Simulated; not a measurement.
# Re2, PBE +U: a self-consistent calculation at fixed positions

Program: an electronic-structure code (development build), plane waves with its own PAW datasets. The cell matches entry 9008512 of the Crystallography Open Database, at 1.014 times its volume per atom.

## Input

Lengths are in Å, energies in eV and positions fractional. Keys for the starting density, mixing and convergence are left out.

```yaml
crystal:
  lattice:
    - [1.38701, 2.402369, 0.0]
    - [-1.38701, 2.402369, 0.0]
    - [0.0, 0.0, 4.479549]
  atoms:
    - { symbol: Re, position: [0.33333, 0.33334, 0.25] }
    - { symbol: Re, position: [0.66666, 0.66667, 0.75] }
kpoints:
  mp_grid: { grid: [7, 7, 4], shift: [0.0, 0.0, 0.5] }
magnetization:
  spin_polarized: false
scf:
  occupations: { method: fermi_dirac, width: 0.144 }
  lower_state_search: "off"
hamiltonian:
  pseudopotentials: { kind: paw }
  xc: pbe
  hubbard:
    projectors: all-electron-ortho-atomic
    sites: [{ species: Re, l: d, u_eff: 3.71 }]
basis:
  ecutwfc: 420
```

## Result

- Free energy: -21727.3182 eV per cell, -10863.6591 eV per atom (its zero depends on the PAW datasets)
- Energy extrapolated to zero smearing: -21727.2658 eV per cell
- Valence electrons: 30
- k-points at the start of the run: 16
- Spin: not polarised

Electrons near each atom are the smooth valence density's integral over a sphere (radii in Å: Re 1.40). The spheres may overlap, only waves up to 11 Å⁻¹ are summed, and the values aren't ionic charges.

| Atom | Electrons |
|---|---|
| Re 1 | 13.93 |
| Re 2 | 13.93 |

Eigenvalues of the Hubbard occupation matrices (for one spin):

- Re 1 5d: 0.59 0.59 0.60 0.60 0.61
- Re 2 5d: 0.59 0.59 0.60 0.60 0.61

Long-wave Fourier components of the smooth valence density, as its integral over the cell times exp(-iG·r), in electrons:

| h k l | d, Å | Re | Im |
|---|---|---|---|
| 0 1 0 | 2.402 | -6.16 | 0.00 |
| 1 1 0 | 2.402 | -6.16 | 0.00 |
| 1 0 0 | 2.402 | -6.16 | 0.00 |
| 0 0 2 | 2.240 | -11.0 | 0.00 |
| 0 1 1 | 2.117 | -8.67 | 0.00 |
| 0 1 -1 | 2.117 | 8.67 | 0.00 |
| 1 1 1 | 2.117 | 8.67 | 0.00 |
| 1 1 -1 | 2.117 | -8.67 | 0.00 |
| 1 0 1 | 2.117 | -8.67 | 0.00 |
| 1 0 -1 | 2.117 | 8.67 | 0.00 |
| 0 1 2 | 1.638 | 2.90 | 0.00 |
| 0 1 -2 | 1.638 | 2.90 | 0.00 |
| 1 1 2 | 1.638 | 2.90 | 0.00 |
| 1 1 -2 | 1.638 | 2.90 | 0.00 |

This state isn't known to be the ground state.
